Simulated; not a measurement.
# TlBr2, r2SCAN: a self-consistent calculation at fixed positions

Program: an electronic-structure code (development build), plane waves with its own PAW datasets. The cell is a known structure type with other elements put in, at an estimated volume. It was generated, and needn't be a real material.

## Input

Lengths are in Å, energies in eV and positions fractional. Keys for the starting density, mixing and convergence are left out.

```yaml
crystal:
  lattice:
    - [4.076152, 0.0, 0.0]
    - [-2.038076, 3.530054, 0.0]
    - [-2.038076, 1.176685, 6.161872]
  atoms:
    - { symbol: Tl, position: [0.0, 0.0, 0.0] }
    - { symbol: Br, position: [0.25, 0.75, 0.75] }
    - { symbol: Br, position: [0.75, 0.25, 0.25] }
kpoints:
  mp_grid: { grid: [5, 5, 3], shift: [0.5, 0.5, 0.0] }
magnetization:
  spin_polarized: false
scf:
  occupations: { method: fermi_dirac }
  lower_state_search: "off"
hamiltonian:
  pseudopotentials: { kind: paw }
  xc: r2scan
basis:
  ecutwfc: 500
```

## Result

- Free energy: -17045.6932 eV per cell, -5681.8977 eV per atom (its zero depends on the PAW datasets)
- Energy extrapolated to zero smearing: -17045.6469 eV per cell
- Valence electrons: 27
- k-points at the start of the run: 24
- Spin: not polarised

Electrons near each atom are the smooth valence density's integral over a sphere (radii in Å: Tl 1.40, Br 1.40). The spheres may overlap, only waves up to 11 Å⁻¹ are summed, and the values aren't ionic charges.

| Atom | Electrons |
|---|---|
| Tl 1 | 11.26 |
| Br 2 | 6.10 |
| Br 3 | 6.10 |

Long-wave Fourier components of the smooth valence density, as its integral over the cell times exp(-iG·r), in electrons:

| h k l | d, Å | Re | Im |
|---|---|---|---|
| 0 0 1 | 6.162 | 10.8 | 0.00 |
| 0 1 0 | 3.467 | 7.89 | 0.00 |
| 1 0 0 | 3.467 | 7.89 | 0.00 |
| 1 -1 -1 | 3.467 | 7.89 | 0.00 |
| 0 1 1 | 3.298 | 0.87 | 0.00 |
| 1 0 -1 | 3.298 | 0.87 | 0.00 |
| 1 -1 0 | 3.298 | 0.87 | 0.00 |
| 0 0 2 | 3.081 | 1.18 | 0.00 |
| 0 1 -1 | 2.805 | 11.5 | 0.00 |
| 1 -1 -2 | 2.805 | 11.5 | 0.00 |
| 1 0 1 | 2.805 | 11.5 | 0.00 |
| 0 1 2 | 2.553 | 5.65 | 0.00 |
| 1 0 -2 | 2.553 | 5.65 | 0.00 |
| 1 -1 1 | 2.553 | 5.65 | 0.00 |

This state isn't known to be the ground state.
